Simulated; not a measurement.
# Ni2Se2Cs, PBE: a self-consistent calculation at fixed positions

Program: an electronic-structure code (development build), plane waves with its own PAW datasets. The cell is a known structure type with other elements put in, then strained and with its atoms displaced. It was generated, and needn't be a real material.

## Input

Lengths are in Å, energies in eV and positions fractional. Keys for the starting density, mixing and convergence are left out.

```yaml
crystal:
  lattice:
    - [0.043402, 4.022784, 0.01577]
    - [3.959041, 0.043402, -0.012982]
    - [2.023737, 2.005743, -6.939134]
  atoms:
    - { symbol: Ni, position: [0.684423, 0.255665, 0.526734] }
    - { symbol: Ni, position: [0.262581, 0.791524, 0.481069] }
    - { symbol: Se, position: [0.365848, 0.382222, 0.280266] }
    - { symbol: Se, position: [0.637744, 0.648924, 0.720463] }
    - { symbol: Cs, position: [0.99357, 0.003667, 0.995411] }
kpoints:
  mp_grid: { grid: [5, 5, 3], shift: [0.0, 0.5, 0.0] }
magnetization:
  spin_polarized: false
scf:
  occupations: { method: fermi_dirac }
  lower_state_search: "off"
hamiltonian:
  pseudopotentials: { kind: paw }
  xc: pbe
basis:
  ecutwfc: 420
```

## Result

- Free energy: -28290.3932 eV per cell, -5658.0786 eV per atom (its zero depends on the PAW datasets)
- Energy extrapolated to zero smearing: -28290.2775 eV per cell
- Valence electrons: 77
- k-points at the start of the run: 38
- Spin: not polarised

Electrons near each atom are the smooth valence density's integral over a sphere (radii in Å: Ni 1.38, Se 1.40, Cs 1.40). The spheres may overlap, only waves up to 11 Å⁻¹ are summed, and the values aren't ionic charges.

| Atom | Electrons |
|---|---|
| Ni 1 | 17.52 |
| Ni 2 | 17.48 |
| Se 3 | 15.07 |
| Se 4 | 15.09 |
| Cs 5 | 6.72 |

Long-wave Fourier components of the smooth valence density, as its integral over the cell times exp(-iG·r), in electrons:

| h k l | d, Å | Re | Im |
|---|---|---|---|
| 0 0 1 | 6.940 | -32.0 | 1.04 |
| 1 0 0 | 3.871 | -19.1 | -0.85 |
| 1 0 1 | 3.855 | -7.91 | 0.95 |
| 0 1 1 | 3.813 | -9.64 | 1.38 |
| 0 1 0 | 3.800 | -8.80 | 1.02 |
| 0 0 2 | 3.470 | 9.44 | -1.04 |
| 1 0 -1 | 3.047 | 32.2 | 1.85 |
| 1 0 2 | 3.023 | 23.5 | 0.12 |
| 0 1 2 | 3.018 | 17.7 | -0.96 |
| 0 1 -1 | 2.998 | 14.5 | -1.06 |
| 1 1 1 | 2.852 | -2.34 | -2.06 |
| 1 -1 0 | 2.791 | -1.51 | -6.10 |
| 1 1 0 | 2.639 | 23.6 | 0.73 |
| 1 1 2 | 2.638 | 22.6 | -0.05 |

This state isn't known to be the ground state.
